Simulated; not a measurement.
# Cd2Co4Rh4, PBE: a self-consistent calculation at fixed positions

Program: an electronic-structure code (development build), plane waves with its own PAW datasets. The cell is a known structure type with other elements put in, at an estimated volume. It was generated, and needn't be a real material.

## Input

Lengths are in Å, energies in eV and positions fractional. Keys for the starting density, mixing and convergence are left out.

```yaml
crystal:
  lattice:
    - [6.551925, 0.0, 0.0]
    - [0.0, 6.551925, 0.0]
    - [0.0, 0.0, 3.30118]
  atoms:
    - { symbol: Cd, position: [0.0, 0.0, 0.0] }
    - { symbol: Cd, position: [0.5, 0.5, 0.0] }
    - { symbol: Co, position: [0.17621, 0.67621, 0.5] }
    - { symbol: Co, position: [0.32379, 0.17621, 0.5] }
    - { symbol: Co, position: [0.82379, 0.32379, 0.5] }
    - { symbol: Co, position: [0.67621, 0.82379, 0.5] }
    - { symbol: Rh, position: [0.3815, 0.8815, 0.0] }
    - { symbol: Rh, position: [0.1185, 0.3815, 0.0] }
    - { symbol: Rh, position: [0.6185, 0.1185, 0.0] }
    - { symbol: Rh, position: [0.8815, 0.6185, 0.0] }
kpoints:
  mp_grid: { grid: [3, 3, 5], shift: [0.0, 0.0, 0.5] }
magnetization:
  spin_polarized: false
scf:
  occupations: { method: gaussian, width: 0.0248 }
  lower_state_search: "off"
hamiltonian:
  pseudopotentials: { kind: paw }
  xc: pbe
basis:
  ecutwfc: 420
```

## Result

- Free energy: -62619.1576 eV per cell, -6261.9158 eV per atom (its zero depends on the PAW datasets)
- Energy extrapolated to zero smearing: -62619.1535 eV per cell
- Valence electrons: 176
- k-points at the start of the run: 9
- Spin: not polarised

Electrons near each atom are the smooth valence density's integral over a sphere (radii in Å: Cd 1.40, Co 1.39, Rh 1.40). The spheres may overlap, only waves up to 11 Å⁻¹ are summed, and the values aren't ionic charges.

| Atom | Electrons |
|---|---|
| Cd 1 | 19.06 |
| Cd 2 | 19.06 |
| Co 3 | 16.69 |
| Co 4 | 16.69 |
| Co 5 | 16.69 |
| Co 6 | 16.69 |
| Rh 7 | 16.73 |
| Rh 8 | 16.73 |
| Rh 9 | 16.73 |
| Rh 10 | 16.73 |

Long-wave Fourier components of the smooth valence density, as its integral over the cell times exp(-iG·r), in electrons:

| h k l | d, Å | Re | Im |
|---|---|---|---|
| 1 1 0 | 4.633 | -8.46 | 0.00 |
| 1 -1 0 | 4.633 | -8.46 | 0.00 |
| 0 0 1 | 3.301 | 21.9 | 0.00 |
| 0 2 0 | 3.276 | 0.65 | 0.00 |
| 2 0 0 | 3.276 | 0.65 | 0.00 |
| 1 2 0 | 2.930 | -7.31 | 0.00 |
| 1 -2 0 | 2.930 | 7.31 | 0.00 |
| 2 1 0 | 2.930 | 7.31 | 0.00 |
| 2 -1 0 | 2.930 | -7.31 | 0.00 |
| 1 1 1 | 2.688 | 13.4 | 0.00 |
| 1 1 -1 | 2.688 | 13.4 | 0.00 |
| 1 -1 1 | 2.688 | 13.4 | 0.00 |
| 1 -1 -1 | 2.688 | 13.4 | 0.00 |
| 0 2 1 | 2.325 | 50.4 | 0.00 |

This state isn't known to be the ground state.
